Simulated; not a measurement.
# Mg4Bi4Ca2, r2SCAN: a self-consistent calculation at fixed positions

Program: an electronic-structure code (development build), plane waves with its own PAW datasets. The cell is a slab in vacuum. It was generated, and needn't be a real material.

## Input

Lengths are in Å, energies in eV and positions fractional. Keys for the starting density, mixing and convergence are left out.

```yaml
crystal:
  lattice:
    - [9.171609, 0.0, 0.0]
    - [1.212189, -4.621068, 0.0]
    - [0.0, 0.0, 17.99792]
  atoms:
    - { symbol: Mg, position: [0.533974, 0.656346, 0.14043] }
    - { symbol: Mg, position: [0.746171, 0.053454, 0.340415] }
    - { symbol: Mg, position: [0.804072, 0.008241, 0.157334] }
    - { symbol: Mg, position: [0.022863, 0.423599, 0.351198] }
    - { symbol: Bi, position: [0.812417, 0.485562, 0.067605] }
    - { symbol: Bi, position: [0.046978, 0.870927, 0.264837] }
    - { symbol: Bi, position: [0.282212, 0.762354, 0.033638] }
    - { symbol: Bi, position: [0.491823, 0.203788, 0.236679] }
    - { symbol: Ca, position: [0.167995, 0.314034, 0.153066] }
    - { symbol: Ca, position: [0.378259, 0.75316, 0.350184] }
kpoints:
  mp_grid: { grid: [2, 4, 1], shift: [0.5, 0.0, 0.0] }
magnetization:
  spin_polarized: false
scf:
  occupations: { method: fermi_dirac }
  lower_state_search: "off"
hamiltonian:
  pseudopotentials: { kind: paw }
  xc: r2scan
basis:
  ecutwfc: 500
```

## Result

- Free energy: -60993.2444 eV per cell, -6099.3244 eV per atom (its zero depends on the PAW datasets)
- Energy extrapolated to zero smearing: -60993.0988 eV per cell
- Valence electrons: 120
- k-points at the start of the run: 4
- Spin: not polarised

Electrons near each atom are the smooth valence density's integral over a sphere (radii in Å: Mg 1.40, Bi 1.40, Ca 1.40). The spheres may overlap, only waves up to 11 Å⁻¹ are summed, and the values aren't ionic charges.

| Atom | Electrons |
|---|---|
| Mg 1 | 8.86 |
| Mg 2 | 8.71 |
| Mg 3 | 8.86 |
| Mg 4 | 8.78 |
| Bi 5 | 12.91 |
| Bi 6 | 13.06 |
| Bi 7 | 12.77 |
| Bi 8 | 13.02 |
| Ca 9 | 8.34 |
| Ca 10 | 8.28 |

Long-wave Fourier components of the smooth valence density, as its integral over the cell times exp(-iG·r), in electrons:

| h k l | d, Å | Re | Im |
|---|---|---|---|
| 0 0 1 | 17.998 | 28.2 | -86.3 |
| 0 0 2 | 8.999 | -23.8 | -16.1 |
| 1 0 0 | 8.871 | 2.95 | -0.57 |
| 1 0 1 | 7.957 | -1.42 | -2.48 |
| 1 0 -1 | 7.957 | -5.61 | 1.87 |
| 1 0 2 | 6.318 | 5.67 | 4.41 |
| 1 0 -2 | 6.318 | -5.67 | -8.30 |
| 0 0 3 | 5.999 | 14.7 | -9.42 |
| 1 0 3 | 4.970 | 15.8 | -9.79 |
| 1 0 -3 | 4.970 | 1.49 | -5.58 |
| 0 1 0 | 4.621 | 2.00 | 7.88 |
| 1 1 0 | 4.605 | 11.9 | 1.23 |
| 0 0 4 | 4.500 | -10.1 | -21.2 |
| 0 1 1 | 4.476 | -10.2 | -0.13 |

This state isn't known to be the ground state.
